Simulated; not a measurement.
# NaBr6YCs2, a composed functional: a self-consistent calculation at fixed positions

Program: an electronic-structure code (development build), plane waves with its own PAW datasets. The cell is strained, with displaced atoms. It was generated, and needn't be a real material.

## Input

Lengths are in Å, energies in eV and positions fractional. Keys for the starting density, mixing and convergence are left out.

```yaml
crystal:
  lattice:
    - [0.197103, 6.062416, 5.859776]
    - [5.591585, 0.206908, 5.849971]
    - [5.570618, 6.031644, 0.227876]
  atoms:
    - { symbol: Na, position: [0.50127, 0.480768, 0.5113] }
    - { symbol: Br, position: [0.748868, 0.26045, 0.256298] }
    - { symbol: Br, position: [0.221193, 0.771925, 0.256266] }
    - { symbol: Br, position: [0.258248, 0.759823, 0.741028] }
    - { symbol: Br, position: [0.752866, 0.241699, 0.756107] }
    - { symbol: Br, position: [0.23197, 0.246421, 0.757821] }
    - { symbol: Br, position: [0.761094, 0.744878, 0.235325] }
    - { symbol: "Y", position: [0.988329, 0.023907, 0.981824] }
    - { symbol: Cs, position: [0.261585, 0.263122, 0.224382] }
    - { symbol: Cs, position: [0.753192, 0.761737, 0.749975] }
kpoints:
  mp_grid: { grid: [2, 2, 2], shift: [0, 0, 0] }
magnetization:
  spin_polarized: false
scf:
  occupations: { method: fermi_dirac }
hamiltonian:
  pseudopotentials: { kind: paw }
  xc: { exchange: pbe, correlation: pbe, exx: { coeff: 0.201 } }
total_charge: 1
basis:
  ecutwfc: 420
```

## Result

The hybrid ran on the mesh above. Its free energy and density were then corrected to a 3×3×3 mesh, by adding the change that a PBE run showed between the two meshes.

- Free energy: -33412.9921 eV per cell, -3341.2992 eV per atom (its zero depends on the PAW datasets)
- Valence electrons: 79
- k-points at the start of the run: 8
- Spin: not polarised

Electrons near each atom are the smooth valence density's integral over a sphere (radii in Å: Na 1.40, Br 1.40, Y 1.40, Cs 1.40). The spheres may overlap, only waves up to 11 Å⁻¹ are summed, and the values aren't ionic charges.

| Atom | Electrons |
|---|---|
| Na 1 | 8.28 |
| Br 2 | 6.05 |
| Br 3 | 5.99 |
| Br 4 | 6.04 |
| Br 5 | 6.09 |
| Br 6 | 6.09 |
| Br 7 | 6.01 |
| Y 8 | 8.69 |
| Cs 9 | 6.66 |
| Cs 10 | 6.66 |

Long-wave Fourier components of the smooth valence density, as its integral over the cell times exp(-iG·r), in electrons:

| h k l | d, Å | Re | Im |
|---|---|---|---|
| 1 1 1 | 6.839 | 0.10 | 0.05 |
| 0 1 0 | 6.529 | 1.64 | -2.35 |
| 1 0 0 | 6.523 | 2.23 | 0.86 |
| 0 0 1 | 6.488 | 2.00 | 1.69 |
| 1 0 1 | 5.938 | 14.7 | 0.37 |
| 1 1 0 | 5.734 | 14.7 | 0.74 |
| 0 1 1 | 5.478 | 14.6 | 0.33 |
| 2 1 1 | 4.209 | 15.2 | -2.34 |
| 1 1 2 | 4.087 | 14.7 | 2.97 |
| 0 1 -1 | 4.045 | 14.3 | -2.54 |
| 1 2 1 | 4.038 | 14.7 | -0.73 |
| 1 -1 0 | 3.968 | 14.6 | -0.61 |
| 1 0 -1 | 3.888 | 14.4 | 0.26 |
| 2 1 2 | 3.627 | -1.02 | 1.57 |

This state isn't known to be the ground state.
